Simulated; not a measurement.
# Dy2, PBE: a self-consistent calculation at fixed positions

Program: an electronic-structure code (development build), plane waves with its own PAW datasets. The cell is a known structure type with other elements put in, then strained and with its atoms displaced. It was generated, and needn't be a real material.

## Input

Lengths are in Å, energies in eV and positions fractional. Keys for the starting density, mixing and convergence are left out.

```yaml
crystal:
  lattice:
    - [3.609547, -0.007994, -0.034639]
    - [-1.811696, 3.139823, 0.034013]
    - [-0.054769, 0.030476, 5.685243]
  atoms:
    - { symbol: Dy, position: [0.335675, 0.63513, 0.225274] }
    - { symbol: Dy, position: [0.709487, 0.385514, 0.77384] }
kpoints:
  mp_grid: { grid: [6, 6, 3], shift: [0.5, 0.5, 0.5] }
magnetization:
  spin_polarized: false
scf:
  occupations: { method: fermi_dirac }
  lower_state_search: "off"
hamiltonian:
  pseudopotentials: { kind: paw }
  xc: pbe
basis:
  ecutwfc: 420
```

## Result

- Free energy: -21203.6421 eV per cell, -10601.8211 eV per atom (its zero depends on the PAW datasets)
- Energy extrapolated to zero smearing: -21202.9019 eV per cell
- Valence electrons: 40
- k-points at the start of the run: 54
- Spin: not polarised

Electrons near each atom are the smooth valence density's integral over a sphere (radii in Å: Dy 1.40). The spheres may overlap, only waves up to 11 Å⁻¹ are summed, and the values aren't ionic charges.

| Atom | Electrons |
|---|---|
| Dy 1 | 17.93 |
| Dy 2 | 17.93 |

Long-wave Fourier components of the smooth valence density, as its integral over the cell times exp(-iG·r), in electrons:

| h k l | d, Å | Re | Im |
|---|---|---|---|
| 0 0 1 | 5.684 | 5.26 | 0.01 |
| 0 1 0 | 3.136 | -18.4 | 1.19 |
| 1 -1 0 | 3.134 | -9.79 | 0.76 |
| 1 0 0 | 3.122 | -9.90 | 1.41 |
| 0 0 2 | 2.842 | -23.2 | -0.13 |
| 1 -1 -1 | 2.770 | -23.1 | 1.85 |
| 0 1 1 | 2.758 | 14.0 | -0.87 |
| 1 0 -1 | 2.750 | 20.1 | -2.92 |
| 0 1 -1 | 2.733 | -19.0 | 1.29 |
| 1 0 1 | 2.724 | -22.6 | 3.17 |
| 1 -1 1 | 2.719 | 20.1 | -1.50 |
| 1 -1 -2 | 2.129 | 1.59 | -0.13 |
| 0 1 2 | 2.117 | 16.6 | -0.99 |
| 1 0 -2 | 2.114 | 11.9 | -1.77 |

This state isn't known to be the ground state.
